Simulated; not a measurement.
# Ru2FeC6N6, PBE: a self-consistent calculation at fixed positions

Program: an electronic-structure code (development build), plane waves with its own PAW datasets. The cell is a known structure type with other elements put in, then strained and with its atoms displaced. It was generated, and needn't be a real material.

## Input

Lengths are in Å, energies in eV and positions fractional. Keys for the starting density, mixing and convergence are left out.

```yaml
crystal:
  lattice:
    - [-0.118175, 5.074064, 5.162208]
    - [4.980921, -0.003833, 5.047865]
    - [4.9268, 4.905601, 0.050287]
  atoms:
    - { symbol: Ru, position: [0.512191, 0.495628, 0.489528] }
    - { symbol: Ru, position: [0.240818, 0.268451, 0.237034] }
    - { symbol: Fe, position: [0.004269, 0.004519, 0.990759] }
    - { symbol: C, position: [0.81031, 0.199258, 0.189589] }
    - { symbol: C, position: [0.809884, 0.185912, 0.808188] }
    - { symbol: C, position: [0.190715, 0.802387, 0.814319] }
    - { symbol: C, position: [0.193226, 0.810488, 0.191703] }
    - { symbol: C, position: [0.810867, 0.800092, 0.196733] }
    - { symbol: C, position: [0.187273, 0.191629, 0.808628] }
    - { symbol: "N", position: [0.689162, 0.330159, 0.305121] }
    - { symbol: "N", position: [0.698204, 0.311741, 0.688448] }
    - { symbol: "N", position: [0.305517, 0.696262, 0.687461] }
    - { symbol: "N", position: [0.30866, 0.689796, 0.304921] }
    - { symbol: "N", position: [0.704784, 0.683375, 0.301715] }
    - { symbol: "N", position: [0.305294, 0.325175, 0.68582] }
kpoints:
  mp_grid: { grid: [3, 3, 3], shift: [0.0, 0.5, 0.5] }
magnetization:
  spin_polarized: false
scf:
  occupations: { method: fermi_dirac, width: 0.0215 }
  lower_state_search: "off"
hamiltonian:
  pseudopotentials: { kind: paw }
  xc: pbe
basis:
  ecutwfc: 420
```

## Result

- Free energy: -20034.4049 eV per cell, -1335.6270 eV per atom (its zero depends on the PAW datasets)
- Energy extrapolated to zero smearing: -20034.3705 eV per cell
- Valence electrons: 102
- k-points at the start of the run: 14
- Spin: not polarised

Electrons near each atom are the smooth valence density's integral over a sphere (radii in Å: Ru 1.40, Fe 1.40, C 1.06, N 1.02). The spheres may overlap, only waves up to 11 Å⁻¹ are summed, and the values aren't ionic charges.

| Atom | Electrons |
|---|---|
| Ru 1 | 16.60 |
| Ru 2 | 14.40 |
| Fe 3 | 17.15 |
| C 4 | 4.31 |
| C 5 | 4.68 |
| C 6 | 4.61 |
| C 7 | 4.70 |
| C 8 | 4.70 |
| C 9 | 4.21 |
| N 10 | 5.47 |
| N 11 | 5.49 |
| N 12 | 5.41 |
| N 13 | 5.50 |
| N 14 | 5.53 |
| N 15 | 5.20 |

Long-wave Fourier components of the smooth valence density, as its integral over the cell times exp(-iG·r), in electrons:

| h k l | d, Å | Re | Im |
|---|---|---|---|
| 1 0 0 | 5.960 | 0.10 | -12.9 |
| 0 1 0 | 5.784 | -4.60 | -13.7 |
| 1 1 1 | 5.775 | -2.51 | 13.6 |
| 0 0 1 | 5.699 | -0.33 | -13.8 |
| 1 1 0 | 5.078 | 33.2 | -1.28 |
| 0 1 1 | 5.010 | 33.2 | 2.89 |
| 1 0 1 | 4.988 | 32.9 | -1.22 |
| 2 1 1 | 3.617 | 27.9 | 0.04 |
| 1 -1 0 | 3.597 | 28.2 | 0.29 |
| 1 0 -1 | 3.588 | 28.1 | -2.91 |
| 1 2 1 | 3.546 | 29.0 | -0.06 |
| 0 1 -1 | 3.502 | 27.9 | -4.09 |
| 1 1 2 | 3.476 | 27.6 | 3.05 |
| 2 1 0 | 3.101 | 3.06 | 9.63 |

This state isn't known to be the ground state.
